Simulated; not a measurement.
# Re4, r2SCAN with spin-orbit coupling: a self-consistent calculation at fixed positions

Program: an electronic-structure code (development build), plane waves with its own PAW datasets. The cell is a known structure type with other elements put in, at an estimated volume. It was generated, and needn't be a real material.

## Input

Lengths are in Å, energies in eV and positions fractional. Keys for the starting density, mixing and convergence are left out.

```yaml
crystal:
  lattice:
    - [1.367285, 2.368205, 0.0]
    - [-1.367285, 2.368205, 0.0]
    - [0.0, 0.0, 8.855471]
  atoms:
    - { symbol: Re, position: [0.0, 0.0, 0.0] }
    - { symbol: Re, position: [0.0, 0.0, 0.5] }
    - { symbol: Re, position: [0.33333, 0.33334, 0.75] }
    - { symbol: Re, position: [0.66666, 0.66667, 0.25] }
kpoints:
  mp_grid: { grid: [7, 7, 2], shift: [0.0, 0.0, 0.5] }
magnetization:
  noncollinear: true
  spin_orbit: true
scf:
  occupations: { method: fermi_dirac }
hamiltonian:
  pseudopotentials: { kind: paw_fr }
  xc: r2scan
basis:
  ecutwfc: 500
```

## Result

- Free energy: -43425.5413 eV per cell, -10856.3853 eV per atom (its zero depends on the PAW datasets)
- Energy extrapolated to zero smearing: -43425.5024 eV per cell
- Valence electrons: 60
- k-points at the start of the run: 8
- Spin: spinor wavefunctions, with every site's spin moment under 0.01 μB

Electrons near each atom are the smooth valence density's integral over a sphere (radii in Å: Re 1.40). The spheres may overlap, only waves up to 11 Å⁻¹ are summed, and the values aren't ionic charges.

| Atom | Electrons |
|---|---|
| Re 1 | 14.08 |
| Re 2 | 14.08 |
| Re 3 | 14.05 |
| Re 4 | 14.05 |

Long-wave Fourier components of the smooth valence density, as its integral over the cell times exp(-iG·r), in electrons:

| h k l | d, Å | Re | Im |
|---|---|---|---|
| 0 1 0 | 2.368 | 6.07 | 0.00 |
| 1 0 0 | 2.368 | 6.07 | 0.00 |
| 1 1 0 | 2.368 | 6.07 | 0.00 |
| 0 1 1 | 2.288 | 9.89 | 0.00 |
| 0 1 -1 | 2.288 | -9.89 | 0.00 |
| 1 0 1 | 2.288 | 9.89 | 0.00 |
| 1 0 -1 | 2.288 | -9.89 | 0.00 |
| 1 1 1 | 2.288 | -9.89 | 0.00 |
| 1 1 -1 | 2.288 | 9.89 | 0.00 |
| 0 0 4 | 2.214 | 21.7 | 0.00 |
| 0 1 2 | 2.088 | 14.7 | 0.00 |
| 0 1 -2 | 2.088 | 14.7 | 0.00 |
| 1 0 2 | 2.088 | 14.7 | 0.00 |
| 1 0 -2 | 2.088 | 14.7 | 0.00 |

This state isn't known to be the ground state.
